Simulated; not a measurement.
# Ni2Rh2Tm, PBE: a self-consistent calculation at fixed positions

Program: an electronic-structure code (development build), plane waves with its own PAW datasets. The cell is a known structure type with other elements put in, at an estimated volume. It was generated, and needn't be a real material.

## Input

Lengths are in Å, energies in eV and positions fractional. Keys for the starting density, mixing and convergence are left out.

```yaml
crystal:
  lattice:
    - [0.0, 3.835191, 0.0]
    - [3.835191, 0.0, 0.0]
    - [1.917595, 1.917595, -4.662197]
  atoms:
    - { symbol: Ni, position: [0.75, 0.25, 0.5] }
    - { symbol: Ni, position: [0.25, 0.75, 0.5] }
    - { symbol: Rh, position: [0.375, 0.375, 0.25] }
    - { symbol: Rh, position: [0.625, 0.625, 0.75] }
    - { symbol: Tm, position: [0.0, 0.0, 0.0] }
kpoints:
  mp_grid: { grid: [5, 5, 4], shift: [0.0, 0.0, 0.0] }
magnetization:
  spin_polarized: false
scf:
  occupations: { method: fermi_dirac, width: 0.0445 }
  lower_state_search: "off"
hamiltonian:
  pseudopotentials: { kind: paw }
  xc: pbe
basis:
  ecutwfc: 420
```

## Result

- Free energy: -37395.2228 eV per cell, -7479.0446 eV per atom (its zero depends on the PAW datasets)
- Energy extrapolated to zero smearing: -37395.1513 eV per cell
- Valence electrons: 93
- k-points at the start of the run: 33
- Spin: not polarised

Electrons near each atom are the smooth valence density's integral over a sphere (radii in Å: Ni 1.38, Rh 1.40, Tm 1.40). The spheres may overlap, only waves up to 11 Å⁻¹ are summed, and the values aren't ionic charges.

| Atom | Electrons |
|---|---|
| Ni 1 | 18.61 |
| Ni 2 | 18.61 |
| Rh 3 | 16.89 |
| Rh 4 | 16.89 |
| Tm 5 | 21.07 |

Long-wave Fourier components of the smooth valence density, as its integral over the cell times exp(-iG·r), in electrons:

| h k l | d, Å | Re | Im |
|---|---|---|---|
| 0 0 1 | 4.662 | -12.5 | 0.00 |
| 0 1 0 | 3.547 | 0.12 | 0.00 |
| 1 0 0 | 3.547 | 0.12 | 0.00 |
| 0 1 1 | 3.547 | 0.12 | 0.00 |
| 1 0 1 | 3.547 | 0.12 | 0.00 |
| 1 -1 0 | 2.712 | 8.46 | 0.00 |
| 1 1 1 | 2.712 | 8.46 | 0.00 |
| 0 1 2 | 2.415 | 25.8 | 0.00 |
| 0 1 -1 | 2.415 | 25.8 | 0.00 |
| 1 0 2 | 2.415 | 25.8 | 0.00 |
| 1 0 -1 | 2.415 | 25.8 | 0.00 |
| 1 1 0 | 2.344 | 36.9 | 0.00 |
| 1 -1 1 | 2.344 | 36.9 | 0.00 |
| 1 -1 -1 | 2.344 | 36.9 | 0.00 |

This state isn't known to be the ground state.
